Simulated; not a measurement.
# Y2Cl2, r2SCAN: a self-consistent calculation at fixed positions

Program: an electronic-structure code (development build), plane waves with its own PAW datasets. The cell is a crystal's, with a point defect. It was generated, and needn't be a real material.

## Input

Lengths are in Å, energies in eV and positions fractional. Keys for the starting density, mixing and convergence are left out.

```yaml
crystal:
  lattice:
    - [3.762669, -0.054744, 0.01431]
    - [-1.928744, 3.288057, -0.01728]
    - [0.066596, -2.202373, 9.395259]
  atoms:
    - { symbol: "Y", position: [0.429904, 0.826995, 0.158981] }
    - { symbol: Cl, position: [0.603159, 0.230803, 0.814639] }
    - { symbol: "Y", position: [0.16211, 0.383189, 0.637977] }
    - { symbol: Cl, position: [0.79815, 0.579462, 0.326248] }
kpoints:
  mp_grid: { grid: [6, 6, 2], shift: [0.0, 0.5, 0.5] }
magnetization:
  spin_polarized: false
scf:
  occupations: { method: cold, width: 0.03 }
  lower_state_search: "off"
hamiltonian:
  pseudopotentials: { kind: paw }
  xc: r2scan
basis:
  ecutwfc: 500
```

## Result

- Free energy: -9891.2169 eV per cell, -2472.8042 eV per atom (its zero depends on the PAW datasets)
- Energy extrapolated to zero smearing: -9891.2169 eV per cell
- Valence electrons: 36
- k-points at the start of the run: 36
- Spin: not polarised

Electrons near each atom are the smooth valence density's integral over a sphere (radii in Å: Y 1.40, Cl 1.28). The spheres may overlap, only waves up to 11 Å⁻¹ are summed, and the values aren't ionic charges.

| Atom | Electrons |
|---|---|
| Y 1 | 8.83 |
| Cl 2 | 6.29 |
| Y 3 | 8.82 |
| Cl 4 | 6.32 |

Long-wave Fourier components of the smooth valence density, as its integral over the cell times exp(-iG·r), in electrons:

| h k l | d, Å | Re | Im |
|---|---|---|---|
| 0 0 1 | 9.388 | -1.46 | -0.57 |
| 0 0 2 | 4.694 | -11.2 | -6.73 |
| 1 -1 0 | 3.274 | -5.27 | 2.22 |
| 0 1 -1 | 3.240 | -6.16 | 4.51 |
| 1 -1 1 | 3.220 | -6.42 | 0.33 |
| 1 0 0 | 3.198 | -3.82 | -1.04 |
| 0 1 0 | 3.171 | -4.23 | -0.78 |
| 1 0 -1 | 3.135 | -8.54 | -1.66 |
| 0 0 3 | 3.129 | -0.60 | 1.37 |
| 1 -1 -1 | 2.977 | -2.03 | -2.24 |
| 0 1 -2 | 2.965 | -0.70 | 0.81 |
| 1 0 1 | 2.930 | -3.20 | 3.27 |
| 1 -1 2 | 2.859 | 14.6 | 2.77 |
| 0 1 1 | 2.814 | 15.3 | 0.38 |

This state isn't known to be the ground state.
